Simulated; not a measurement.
# Te4S6, r2SCAN: a self-consistent calculation at fixed positions

Program: an electronic-structure code (development build), plane waves with its own PAW datasets. The cell is a known structure type with other elements put in, at an estimated volume. It was generated, and needn't be a real material.

## Input

Lengths are in Å, energies in eV and positions fractional. Keys for the starting density, mixing and convergence are left out.

```yaml
crystal:
  lattice:
    - [6.844972, 0.0, 0.0]
    - [-3.422486, 5.927927, 0.0]
    - [-3.422486, 1.975976, 6.110158]
  atoms:
    - { symbol: Te, position: [0.355, 0.645, 0.065] }
    - { symbol: Te, position: [0.145, 0.855, 0.435] }
    - { symbol: Te, position: [0.645, 0.355, 0.935] }
    - { symbol: Te, position: [0.855, 0.145, 0.565] }
    - { symbol: S, position: [0.56, 0.75, 0.75] }
    - { symbol: S, position: [0.25, 0.06, 0.75] }
    - { symbol: S, position: [0.94, 0.44, 0.75] }
    - { symbol: S, position: [0.44, 0.25, 0.25] }
    - { symbol: S, position: [0.75, 0.94, 0.25] }
    - { symbol: S, position: [0.06, 0.56, 0.25] }
kpoints:
  mp_grid: { grid: [3, 3, 3], shift: [0.0, 0.0, 0.0] }
magnetization:
  spin_polarized: false
scf:
  occupations: { method: fermi_dirac }
  lower_state_search: "off"
hamiltonian:
  pseudopotentials: { kind: paw }
  xc: r2scan
total_charge: -2
basis:
  ecutwfc: 500
```

## Result

- Free energy: -33393.7565 eV per cell, -3339.3756 eV per atom (its zero depends on the PAW datasets)
- Energy extrapolated to zero smearing: -33393.6609 eV per cell
- Valence electrons: 102
- k-points at the start of the run: 6
- Spin: not polarised

Electrons near each atom are the smooth valence density's integral over a sphere (radii in Å: Te 1.40, S 1.32). The spheres may overlap, only waves up to 11 Å⁻¹ are summed, and the values aren't ionic charges.

| Atom | Electrons |
|---|---|
| Te 1 | 14.08 |
| Te 2 | 14.08 |
| Te 3 | 14.08 |
| Te 4 | 14.08 |
| S 5 | 5.33 |
| S 6 | 5.33 |
| S 7 | 5.33 |
| S 8 | 5.33 |
| S 9 | 5.33 |
| S 10 | 5.33 |

Long-wave Fourier components of the smooth valence density, as its integral over the cell times exp(-iG·r), in electrons:

| h k l | d, Å | Re | Im |
|---|---|---|---|
| 1 -1 0 | 4.978 | -15.0 | 0.00 |
| 0 1 1 | 4.978 | -15.0 | 0.00 |
| 1 0 -1 | 4.978 | -15.0 | 0.00 |
| 0 1 -1 | 3.626 | -35.7 | 0.00 |
| 1 0 1 | 3.626 | -35.7 | 0.00 |
| 1 -1 -2 | 3.626 | -35.7 | 0.00 |
| 1 1 0 | 3.422 | 32.0 | 0.00 |
| 1 -2 -1 | 3.422 | 32.0 | 0.00 |
| 2 -1 -1 | 3.422 | 32.0 | 0.00 |
| 0 0 2 | 3.055 | 9.94 | 0.00 |
| 1 1 -1 | 2.986 | -13.3 | 0.00 |
| 1 1 1 | 2.986 | 13.3 | 0.00 |
| 1 -2 0 | 2.986 | 13.3 | 0.00 |
| 1 -2 -2 | 2.986 | -13.3 | 0.00 |

This state isn't known to be the ground state.
